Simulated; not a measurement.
# Ba2Cu4O4, r2SCAN: a self-consistent calculation at fixed positions

Program: an electronic-structure code (development build), plane waves with its own PAW datasets. The cell is strained, with displaced atoms. It was generated, and needn't be a real material.

## Input

Lengths are in Å, energies in eV and positions fractional. Keys for the starting density, mixing and convergence are left out.

```yaml
crystal:
  lattice:
    - [-0.007256, 5.692231, 0.006185]
    - [5.695864, -0.007256, -0.000799]
    - [2.845006, 2.837048, -5.014758]
  atoms:
    - { symbol: Ba, position: [0.899297, 0.119179, 0.72456] }
    - { symbol: Ba, position: [0.086844, 0.885171, 0.229823] }
    - { symbol: Cu, position: [0.469194, 0.499519, 0.024783] }
    - { symbol: Cu, position: [0.456349, 0.978829, 0.49245] }
    - { symbol: Cu, position: [0.034113, 0.514492, 0.98408] }
    - { symbol: Cu, position: [0.471569, 0.441999, 0.526901] }
    - { symbol: O, position: [0.392302, 0.133448, 0.713979] }
    - { symbol: O, position: [0.093045, 0.330631, 0.235545] }
    - { symbol: O, position: [0.595816, 0.878264, 0.263406] }
    - { symbol: O, position: [0.794347, 0.579851, 0.846203] }
kpoints:
  mp_grid: { grid: [4, 4, 4], shift: [0.5, 0.5, 0.0] }
magnetization:
  spin_polarized: false
scf:
  occupations: { method: cold, width: 0.0108 }
  lower_state_search: "off"
hamiltonian:
  pseudopotentials: { kind: paw }
  xc: r2scan
basis:
  ecutwfc: 500
```

## Result

- Free energy: -40729.6070 eV per cell, -4072.9607 eV per atom (its zero depends on the PAW datasets)
- Energy extrapolated to zero smearing: -40729.6070 eV per cell
- Valence electrons: 120
- k-points at the start of the run: 32
- Spin: not polarised

Electrons near each atom are the smooth valence density's integral over a sphere (radii in Å: Ba 1.40, Cu 1.40, O 0.95). The spheres may overlap, only waves up to 11 Å⁻¹ are summed, and the values aren't ionic charges.

| Atom | Electrons |
|---|---|
| Ba 1 | 7.42 |
| Ba 2 | 7.38 |
| Cu 3 | 19.67 |
| Cu 4 | 19.40 |
| Cu 5 | 19.49 |
| Cu 6 | 19.70 |
| O 7 | 5.95 |
| O 8 | 5.83 |
| O 9 | 5.73 |
| O 10 | 5.82 |

Long-wave Fourier components of the smooth valence density, as the integral over the cell of the density times exp(-iG·r), in electrons:

| h k l | d, Å | Re | Im |
|---|---|---|---|
| 0 0 1 | 5.017 | 1.75 | 0.02 |
| 1 0 0 | 4.956 | -25.3 | -12.1 |
| 0 1 1 | 4.954 | -28.9 | 3.75 |
| 0 1 0 | 4.953 | -23.3 | -4.85 |
| 1 0 1 | 4.947 | 27.6 | 1.93 |
| 1 -1 0 | 4.031 | 2.49 | 0.00 |
| 1 1 1 | 4.021 | -0.79 | 4.71 |
| 1 -1 -1 | 3.145 | -10.1 | 6.70 |
| 1 -1 1 | 3.140 | 11.6 | 7.05 |
| 1 1 0 | 3.140 | -9.70 | 3.89 |
| 1 1 2 | 3.136 | 11.5 | -4.30 |
| 1 0 -1 | 2.887 | 33.6 | 3.43 |
| 0 1 2 | 2.885 | -39.6 | 3.32 |
| 0 1 -1 | 2.884 | -38.2 | 9.97 |

This state isn't known to be the ground state.
